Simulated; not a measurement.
# Cs2Br6Tm, a composed functional +U: a self-consistent calculation at fixed positions

Program: an electronic-structure code (development build), plane waves with its own PAW datasets. The cell is a known structure type with other elements put in, then strained and with its atoms displaced. It was generated, and needn't be a real material.

## Input

Lengths are in Å, energies in eV and positions fractional. Keys for the starting density, mixing and convergence are left out.

```yaml
crystal:
  lattice:
    - [-0.061495, 5.537675, 5.53777]
    - [5.483652, -0.017672, 5.493947]
    - [5.482502, 5.492703, -0.016523]
  atoms:
    - { symbol: Cs, position: [0.258964, 0.231719, 0.264166] }
    - { symbol: Cs, position: [0.816546, 0.72685, 0.718943] }
    - { symbol: Br, position: [0.781031, 0.2237, 0.225561] }
    - { symbol: Br, position: [0.312255, 0.748033, 0.253054] }
    - { symbol: Br, position: [0.269979, 0.737184, 0.788119] }
    - { symbol: Br, position: [0.799122, 0.265338, 0.741818] }
    - { symbol: Br, position: [0.235432, 0.247721, 0.773351] }
    - { symbol: Br, position: [0.750087, 0.767627, 0.25964] }
    - { symbol: Tm, position: [0.023505, 0.984679, 0.992612] }
kpoints:
  mp_grid: { grid: [3, 3, 3], shift: [0.0, 0.5, 0.5] }
magnetization:
  spin_polarized: false
scf:
  occupations: { method: fermi_dirac }
hamiltonian:
  pseudopotentials: { kind: paw }
  xc: { exchange: { rpw86: 0.85, pbe: 0.15 }, correlation: pbe }
  hubbard:
    projectors: all-electron-ortho-atomic
    sites: [{ species: Br, l: p, u_eff: 6.15 }]
basis:
  ecutwfc: 420
```

## Result

- Free energy: -41283.3692 eV per cell, -4587.0410 eV per atom (its zero depends on the PAW datasets)
- Energy extrapolated to zero smearing: -41283.0919 eV per cell
- Valence electrons: 83
- k-points at the start of the run: 14
- Spin: not polarised

Electrons near each atom are the smooth valence density's integral over a sphere (radii in Å: Cs 1.40, Br 1.40, Tm 1.40). The spheres may overlap, only waves up to 11 Å⁻¹ are summed, and the values aren't ionic charges.

| Atom | Electrons |
|---|---|
| Cs 1 | 6.66 |
| Cs 2 | 6.66 |
| Br 3 | 6.15 |
| Br 4 | 6.04 |
| Br 5 | 6.21 |
| Br 6 | 6.16 |
| Br 7 | 6.16 |
| Br 8 | 6.11 |
| Tm 9 | 20.80 |

Eigenvalues of the Hubbard occupation matrices (for one spin):

- Br 3 4p: 0.86 0.93 0.94
- Br 4 4p: 0.81 0.96 0.97
- Br 5 4p: 0.88 0.93 0.93
- Br 6 4p: 0.87 0.94 0.94
- Br 7 4p: 0.87 0.93 0.94
- Br 8 4p: 0.84 0.94 0.95

Long-wave Fourier components of the smooth valence density, as its integral over the cell times exp(-iG·r), in electrons:

| h k l | d, Å | Re | Im |
|---|---|---|---|
| 1 0 0 | 6.433 | 22.9 | -3.45 |
| 0 1 0 | 6.365 | 20.6 | 1.93 |
| 0 0 1 | 6.363 | 20.8 | 0.72 |
| 1 1 1 | 6.338 | 22.9 | -0.28 |
| 1 1 0 | 5.524 | 17.8 | -4.31 |
| 1 0 1 | 5.524 | 18.7 | 1.05 |
| 0 1 1 | 5.513 | 18.7 | -2.23 |
| 1 -1 0 | 3.924 | 17.7 | -1.72 |
| 1 0 -1 | 3.924 | 16.9 | -9.23 |
| 2 1 1 | 3.915 | 19.3 | -1.03 |
| 0 1 -1 | 3.897 | 18.0 | 2.99 |
| 1 2 1 | 3.881 | 17.7 | -0.17 |
| 1 1 2 | 3.880 | 19.2 | 2.92 |
| 2 0 1 | 3.349 | 14.8 | -3.60 |

This state isn't known to be the ground state.
